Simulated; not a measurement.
# O8P2In2, a composed functional: a self-consistent calculation at fixed positions

Program: an electronic-structure code (development build), plane waves with its own PAW datasets. The cell is disordered. It was generated, and needn't be a real material.

## Input

Lengths are in Å, energies in eV and positions fractional. Keys for the starting density, mixing and convergence are left out.

```yaml
crystal:
  lattice:
    - [5.129076, 0.447488, 0.455261]
    - [-0.780088, 6.52311, 0.41198]
    - [1.081264, 0.071854, 4.702934]
  atoms:
    - { symbol: O, position: [0.181572, 0.527417, 0.688193] }
    - { symbol: O, position: [0.755919, 0.776952, 0.438131] }
    - { symbol: O, position: [0.488344, 0.053006, 0.617604] }
    - { symbol: O, position: [0.038197, 0.853204, 0.871204] }
    - { symbol: P, position: [0.711552, 0.565053, 0.918175] }
    - { symbol: P, position: [0.07737, 0.200595, 0.892742] }
    - { symbol: In, position: [0.559424, 0.978876, 0.096552] }
    - { symbol: In, position: [0.130049, 0.550865, 0.204101] }
    - { symbol: O, position: [0.412451, 0.757153, 0.748283] }
    - { symbol: O, position: [0.766477, 0.28123, 0.6446] }
    - { symbol: O, position: [0.34829, 0.269092, 0.415207] }
    - { symbol: O, position: [0.935755, 0.012194, 0.558257] }
kpoints:
  mp_grid: { grid: [4, 3, 4], shift: [0.5, 0.5, 0.0] }
magnetization:
  spin_polarized: false
scf:
  occupations: { method: fermi_dirac }
  lower_state_search: "off"
hamiltonian:
  pseudopotentials: { kind: paw }
  xc: { exchange: r2scan, correlation: pbe }
basis:
  ecutwfc: 500
```

## Result

- Free energy: -17256.8466 eV per cell, -1438.0705 eV per atom (its zero depends on the PAW datasets)
- Energy extrapolated to zero smearing: -17256.7281 eV per cell
- Valence electrons: 84
- k-points at the start of the run: 24
- Spin: not polarised

Electrons near each atom are the smooth valence density's integral over a sphere (radii in Å: O 0.95, P 1.39, In 1.40). The spheres may overlap, only waves up to 11 Å⁻¹ are summed, and the values aren't ionic charges.

| Atom | Electrons |
|---|---|
| O 1 | 5.44 |
| O 2 | 5.35 |
| O 3 | 5.34 |
| O 4 | 5.38 |
| P 5 | 3.90 |
| P 6 | 3.90 |
| In 7 | 11.08 |
| In 8 | 11.15 |
| O 9 | 5.33 |
| O 10 | 5.34 |
| O 11 | 5.37 |
| O 12 | 5.28 |

Long-wave Fourier components of the smooth valence density, as the integral over the cell of the density times exp(-iG·r), in electrons:

| h k l | d, Å | Re | Im |
|---|---|---|---|
| 0 1 0 | 6.568 | 6.22 | 6.01 |
| 1 0 0 | 4.910 | -0.33 | -2.93 |
| 0 0 1 | 4.581 | -4.11 | 7.03 |
| 1 0 1 | 4.034 | -1.73 | -1.39 |
| 1 -1 0 | 4.018 | -11.9 | 10.3 |
| 0 1 1 | 3.868 | -0.17 | 11.9 |
| 1 1 0 | 3.853 | -12.2 | 14.9 |
| 0 1 -1 | 3.655 | -0.29 | 3.03 |
| 1 1 1 | 3.464 | 8.42 | 12.8 |
| 1 -1 1 | 3.411 | -7.58 | 0.33 |
| 0 2 0 | 3.284 | 7.64 | -0.98 |
| 1 0 -1 | 2.926 | 1.17 | -3.42 |
| 1 -2 0 | 2.787 | 8.06 | -4.10 |
| 0 2 1 | 2.749 | 5.65 | -4.88 |

This state isn't known to be the ground state.
